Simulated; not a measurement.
# O, a composed functional: a self-consistent calculation at fixed positions

Program: an electronic-structure code (development build), plane waves with its own PAW datasets. The system is an isolated atom, molecule or cluster in a periodic box.

## Input

Lengths are in Å, energies in eV and positions fractional. Keys for the starting density, mixing and convergence are left out.

```yaml
crystal:
  lattice:
    - [8.274431, 0.0, 0.0]
    - [0.0, 8.261646, 0.0]
    - [0.0, 0.0, 8.132317]
  atoms:
    - { symbol: O, position: [0.5, 0.5, 0.5], spin: 2.0 }
kpoints:
  mp_grid: { grid: [1, 1, 1], shift: [0.0, 0.0, 0.0] }
magnetization:
  spin_polarized: true
scf:
  occupations: { method: fermi_dirac }
hamiltonian:
  pseudopotentials: { kind: paw }
  xc: { exchange: { rpbe: 0.3, rpw86: 0.7 }, correlation: vwn5 }
basis:
  ecutwfc: 420
```

## Result

- Free energy: -574.7711 eV per cell, -574.7711 eV per atom (its zero depends on the PAW datasets)
- Energy extrapolated to zero smearing: -574.7683 eV per cell
- Valence electrons: 6
- k-points at the start of the run: 1 (the crystal's symmetry wasn't imposed)
- Spin: collinear
- Total spin moment of the cell: about 2.0 μB

Electrons near each atom are the smooth valence density's integral over a sphere (radii in Å: O 0.95). The spheres may overlap, only waves up to 11 Å⁻¹ are summed, and the values aren't ionic charges. The spin moments are the program's own, from other spheres that don't overlap.

| Atom | Electrons | Spin moment, μB |
|---|---|---|
| O 1 | 5.02 | 2.00 |

Long-wave Fourier components of the smooth valence density, as its integral over the cell times exp(-iG·r), in electrons:

| h k l | d, Å | Re | Im |
|---|---|---|---|
| 1 0 0 | 8.274 | -5.71 | 0.00 |
| 0 1 0 | 8.262 | -5.68 | 0.00 |
| 0 0 1 | 8.132 | -5.70 | 0.00 |
| 1 1 0 | 5.846 | 5.45 | 0.00 |
| 1 -1 0 | 5.846 | 5.37 | 0.00 |
| 1 0 1 | 5.800 | 5.46 | 0.00 |
| 1 0 -1 | 5.800 | 5.41 | 0.00 |
| 0 1 1 | 5.796 | 5.36 | 0.00 |
| 0 1 -1 | 5.796 | 5.45 | 0.00 |
| 1 1 1 | 4.747 | -5.18 | 0.00 |
| 1 1 -1 | 4.747 | -5.22 | 0.00 |
| 1 -1 1 | 4.747 | -5.18 | 0.00 |
| 1 -1 -1 | 4.747 | -5.06 | 0.00 |
| 2 0 0 | 4.137 | 4.96 | 0.00 |

This state isn't known to be the ground state.
